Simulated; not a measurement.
# Sn4Hf3, a composed functional: a self-consistent calculation at fixed positions

Program: an electronic-structure code (development build), plane waves with its own PAW datasets. The cell is a crystal's, with a point defect. It was generated, and needn't be a real material.

## Input

Lengths are in Å, energies in eV and positions fractional. Keys for the starting density, mixing and convergence are left out.

```yaml
crystal:
  lattice:
    - [5.579771, -0.055437, 0.072321]
    - [-0.055437, 5.614474, -0.040298]
    - [0.072321, -0.040298, 5.47404]
  atoms:
    - { symbol: Sn, position: [0.811946, 0.856949, 0.877163] }
    - { symbol: Sn, position: [0.663992, 0.11334, 0.375493] }
    - { symbol: Sn, position: [0.395394, 0.685014, 0.141661] }
    - { symbol: Sn, position: [0.175999, 0.353123, 0.639574] }
    - { symbol: Hf, position: [0.288047, 0.856551, 0.665856] }
    - { symbol: Hf, position: [0.665499, 0.349489, 0.797587] }
    - { symbol: Hf, position: [0.824611, 0.657576, 0.35285] }
kpoints:
  mp_grid: { grid: [2, 2, 2], shift: [0, 0, 0] }
magnetization:
  spin_polarized: false
scf:
  occupations: { method: fermi_dirac }
hamiltonian:
  pseudopotentials: { kind: paw }
  xc: { exchange: pbe, correlation: pbe, exx: { coeff: 0.415 } }
basis:
  ecutwfc: 420
```

## Result

The hybrid ran on the mesh above. Its free energy and density were then corrected to a 3×3×4 mesh, by adding the change that a PBE run showed between the two meshes.

- Free energy: -71272.2432 eV per cell, -10181.7490 eV per atom (its zero depends on the PAW datasets)
- Valence electrons: 134
- k-points at the start of the run: 8
- Spin: not polarised

Electrons near each atom are the smooth valence density's integral over a sphere (radii in Å: Sn 1.40, Hf 1.40). The spheres may overlap, only waves up to 11 Å⁻¹ are summed, and the values aren't ionic charges.

| Atom | Electrons |
|---|---|
| Sn 1 | 12.49 |
| Sn 2 | 12.47 |
| Sn 3 | 12.44 |
| Sn 4 | 12.39 |
| Hf 5 | 23.90 |
| Hf 6 | 23.93 |
| Hf 7 | 23.98 |

Long-wave Fourier components of the smooth valence density, as its integral over the cell times exp(-iG·r), in electrons:

| h k l | d, Å | Re | Im |
|---|---|---|---|
| 0 1 0 | 5.613 | -7.21 | 21.4 |
| 1 0 0 | 5.577 | -12.2 | 21.0 |
| 0 0 1 | 5.472 | -18.5 | 22.9 |
| 1 -1 0 | 3.996 | -14.2 | -19.9 |
| 1 0 1 | 3.958 | 8.83 | 1.15 |
| 0 1 -1 | 3.946 | -21.2 | -7.58 |
| 1 1 0 | 3.918 | 8.20 | -4.60 |
| 0 1 1 | 3.891 | 15.9 | 3.74 |
| 1 0 -1 | 3.856 | -23.6 | 11.7 |
| 1 -1 1 | 3.272 | 19.6 | -3.77 |
| 1 1 1 | 3.199 | 24.9 | 28.2 |
| 1 -1 -1 | 3.184 | -1.81 | 20.8 |
| 1 1 -1 | 3.173 | 7.94 | -20.9 |
| 0 2 0 | 2.807 | -23.6 | 18.0 |

This state isn't known to be the ground state.
